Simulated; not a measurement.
# Sr2S6Mg2, r2SCAN: a self-consistent calculation at fixed positions

Program: an electronic-structure code (development build), plane waves with its own PAW datasets. The cell is disordered. It was generated, and needn't be a real material.

## Input

Lengths are in Å, energies in eV and positions fractional. Keys for the starting density, mixing and convergence are left out.

```yaml
crystal:
  lattice:
    - [6.616448, 0.287876, -0.280986]
    - [-1.587525, 6.096221, 0.08061]
    - [0.800479, 0.003695, 6.466168]
  atoms:
    - { symbol: Sr, position: [0.197718, 0.484788, 0.62137] }
    - { symbol: Sr, position: [0.686668, 0.56724, 0.295871] }
    - { symbol: S, position: [0.977624, 0.045801, 0.918021] }
    - { symbol: S, position: [0.285077, 0.000973, 0.680896] }
    - { symbol: S, position: [0.753018, 0.609443, 0.766448] }
    - { symbol: S, position: [0.063108, 0.68302, 0.00944] }
    - { symbol: S, position: [0.346093, 0.809898, 0.237996] }
    - { symbol: S, position: [0.631773, 0.152296, 0.020089] }
    - { symbol: Mg, position: [0.703616, 0.028825, 0.610781] }
    - { symbol: Mg, position: [0.073899, 0.063456, 0.318581] }
kpoints:
  mp_grid: { grid: [3, 3, 3], shift: [0.0, 0.0, 0.5] }
magnetization:
  spin_polarized: false
scf:
  occupations: { method: fermi_dirac }
  lower_state_search: "off"
hamiltonian:
  pseudopotentials: { kind: paw }
  xc: r2scan
basis:
  ecutwfc: 500
```

## Result

- Free energy: -16402.9220 eV per cell, -1640.2922 eV per atom (its zero depends on the PAW datasets)
- Energy extrapolated to zero smearing: -16402.8682 eV per cell
- Valence electrons: 76
- k-points at the start of the run: 14
- Spin: not polarised

Electrons near each atom are the smooth valence density's integral over a sphere (radii in Å: Sr 1.40, S 1.32, Mg 1.40). The spheres may overlap, only waves up to 11 Å⁻¹ are summed, and the values aren't ionic charges.

| Atom | Electrons |
|---|---|
| Sr 1 | 7.97 |
| Sr 2 | 7.98 |
| S 3 | 5.11 |
| S 4 | 5.19 |
| S 5 | 5.14 |
| S 6 | 5.15 |
| S 7 | 5.18 |
| S 8 | 5.06 |
| Mg 9 | 8.72 |
| Mg 10 | 8.77 |

Long-wave Fourier components of the smooth valence density, as its integral over the cell times exp(-iG·r), in electrons:

| h k l | d, Å | Re | Im |
|---|---|---|---|
| 0 0 1 | 6.494 | -5.38 | 1.78 |
| 1 0 0 | 6.461 | 7.24 | 2.92 |
| 0 1 0 | 6.160 | 10.6 | 4.24 |
| 1 -1 0 | 5.013 | 1.74 | 0.26 |
| 1 0 1 | 4.772 | 0.73 | 2.07 |
| 0 1 -1 | 4.471 | -3.64 | 1.72 |
| 0 1 1 | 4.467 | 1.76 | 2.28 |
| 1 0 -1 | 4.410 | 4.54 | 2.74 |
| 1 -1 1 | 4.092 | -10.8 | -15.5 |
| 1 1 0 | 4.054 | 4.90 | -1.81 |
| 1 -1 -1 | 3.855 | 2.62 | -1.46 |
| 1 1 1 | 3.517 | -11.3 | -8.12 |
| 1 1 -1 | 3.366 | 18.2 | 10.8 |
| 0 0 2 | 3.247 | -7.86 | -4.85 |

This state isn't known to be the ground state.
